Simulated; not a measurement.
# Ba3Zn2As4, r2SCAN: a self-consistent calculation at fixed positions

Program: an electronic-structure code (development build), plane waves with its own PAW datasets. The cell is strained, with displaced atoms. It was generated, and needn't be a real material.

## Input

Lengths are in Å, energies in eV and positions fractional. Keys for the starting density, mixing and convergence are left out.

```yaml
crystal:
  lattice:
    - [1.1e-05, 4.426288, -0.00057]
    - [8.323924, -2.213123, -0.000686]
    - [2.795902, 0.000849, -6.538448]
  atoms:
    - { symbol: Ba, position: [0.130974, 0.250576, 0.37998] }
    - { symbol: Ba, position: [0.812393, 0.718086, 0.603241] }
    - { symbol: Ba, position: [0.078312, 0.99713, 0.992571] }
    - { symbol: Zn, position: [0.316367, 0.632493, 0.966445] }
    - { symbol: Zn, position: [0.575891, 0.323589, 0.047937] }
    - { symbol: As, position: [0.24606, 0.421302, 0.851091] }
    - { symbol: As, position: [0.813723, 0.588334, 0.179869] }
    - { symbol: As, position: [0.495899, 0.017223, 0.658529] }
    - { symbol: As, position: [0.517051, 0.015137, 0.331056] }
kpoints:
  mp_grid: { grid: [4, 3, 3], shift: [0.0, 0.0, 0.0] }
magnetization:
  spin_polarized: false
scf:
  occupations: { method: cold, width: 0.029 }
  lower_state_search: "off"
hamiltonian:
  pseudopotentials: { kind: paw }
  xc: r2scan
basis:
  ecutwfc: 500
```

## Result

- Free energy: -44009.9047 eV per cell, -4889.9894 eV per atom (its zero depends on the PAW datasets)
- Energy extrapolated to zero smearing: -44009.9047 eV per cell
- Valence electrons: 114
- k-points at the start of the run: 19
- Spin: not polarised

Electrons near each atom are the smooth valence density's integral over a sphere (radii in Å: Ba 1.40, Zn 1.40, As 1.40). The spheres may overlap, only waves up to 11 Å⁻¹ are summed, and the values aren't ionic charges.

| Atom | Electrons |
|---|---|
| Ba 1 | 7.48 |
| Ba 2 | 7.40 |
| Ba 3 | 7.43 |
| Zn 4 | 11.44 |
| Zn 5 | 11.57 |
| As 6 | 14.52 |
| As 7 | 14.11 |
| As 8 | 14.28 |
| As 9 | 14.35 |

Long-wave Fourier components of the smooth valence density, as its integral over the cell times exp(-iG·r), in electrons:

| h k l | d, Å | Re | Im |
|---|---|---|---|
| 0 1 0 | 7.653 | -2.48 | -3.89 |
| 0 0 1 | 6.538 | 17.0 | -3.08 |
| 0 1 1 | 6.357 | -31.5 | -1.23 |
| 1 -1 0 | 4.252 | -7.27 | -5.54 |
| 1 0 0 | 4.252 | -21.0 | -6.06 |
| 0 1 -1 | 4.219 | -26.9 | -0.65 |
| 0 2 1 | 4.074 | -11.5 | 6.17 |
| 0 2 0 | 3.827 | 23.1 | -8.92 |
| 1 0 1 | 3.757 | 21.0 | -13.1 |
| 1 -1 -1 | 3.757 | 28.2 | -3.66 |
| 0 1 2 | 3.553 | 4.24 | -2.45 |
| 1 -1 1 | 3.399 | -7.32 | 1.53 |
| 1 0 -1 | 3.398 | -15.4 | -6.99 |
| 1 1 1 | 3.347 | 14.8 | 12.1 |

This state isn't known to be the ground state.
